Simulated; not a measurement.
# La4Bi2Ge4, a composed functional: a self-consistent calculation at fixed positions

Program: an electronic-structure code (development build), plane waves with its own PAW datasets. The cell is a known structure type with other elements put in, at an estimated volume. It was generated, and needn't be a real material.

## Input

Lengths are in Å, energies in eV and positions fractional. Keys for the starting density, mixing and convergence are left out.

```yaml
crystal:
  lattice:
    - [7.637295, 0.0, 0.0]
    - [0.0, 7.637295, 0.0]
    - [0.0, 0.0, 4.564872]
  atoms:
    - { symbol: La, position: [0.17477, 0.67477, 0.5] }
    - { symbol: La, position: [0.32523, 0.17477, 0.5] }
    - { symbol: La, position: [0.82523, 0.32523, 0.5] }
    - { symbol: La, position: [0.67477, 0.82523, 0.5] }
    - { symbol: Bi, position: [0.0, 0.0, 0.0] }
    - { symbol: Bi, position: [0.5, 0.5, 0.0] }
    - { symbol: Ge, position: [0.377, 0.877, 0.0] }
    - { symbol: Ge, position: [0.123, 0.377, 0.0] }
    - { symbol: Ge, position: [0.623, 0.123, 0.0] }
    - { symbol: Ge, position: [0.877, 0.623, 0.0] }
kpoints:
  mp_grid: { grid: [3, 3, 4], shift: [0.0, 0.0, 0.0] }
magnetization:
  spin_polarized: false
scf:
  occupations: { method: fermi_dirac }
  lower_state_search: "off"
hamiltonian:
  pseudopotentials: { kind: paw }
  xc:
    exchange: { pbe: { weight: 1.0, kappa: 0.732, mu: 0.1993 } }
    correlation: pbesol
basis:
  ecutwfc: 420
```

## Result

- Free energy: -66876.5499 eV per cell, -6687.6550 eV per atom (its zero depends on the PAW datasets)
- Energy extrapolated to zero smearing: -66876.4706 eV per cell
- Valence electrons: 130
- k-points at the start of the run: 9
- Spin: not polarised

Electrons near each atom are the smooth valence density's integral over a sphere (radii in Å: La 1.40, Bi 1.40, Ge 1.40). The spheres may overlap, only waves up to 11 Å⁻¹ are summed, and the values aren't ionic charges.

| Atom | Electrons |
|---|---|
| La 1 | 8.25 |
| La 2 | 8.25 |
| La 3 | 8.25 |
| La 4 | 8.25 |
| Bi 5 | 12.93 |
| Bi 6 | 12.93 |
| Ge 7 | 12.97 |
| Ge 8 | 12.97 |
| Ge 9 | 12.97 |
| Ge 10 | 12.97 |

Long-wave Fourier components of the smooth valence density, as its integral over the cell times exp(-iG·r), in electrons:

| h k l | d, Å | Re | Im |
|---|---|---|---|
| 1 1 0 | 5.400 | -7.68 | 0.00 |
| 1 -1 0 | 5.400 | -7.68 | 0.00 |
| 0 0 1 | 4.565 | 41.9 | 0.00 |
| 0 2 0 | 3.819 | 7.58 | 0.00 |
| 2 0 0 | 3.819 | 7.58 | 0.00 |
| 1 1 1 | 3.486 | 1.02 | 0.00 |
| 1 1 -1 | 3.486 | 1.02 | 0.00 |
| 1 -1 1 | 3.486 | 1.02 | 0.00 |
| 1 -1 -1 | 3.486 | 1.02 | 0.00 |
| 1 2 0 | 3.416 | 15.1 | 0.00 |
| 1 -2 0 | 3.416 | -15.1 | 0.00 |
| 2 1 0 | 3.416 | -15.1 | 0.00 |
| 2 -1 0 | 3.416 | 15.1 | 0.00 |
| 0 2 1 | 2.929 | 25.2 | 0.00 |

This state isn't known to be the ground state.
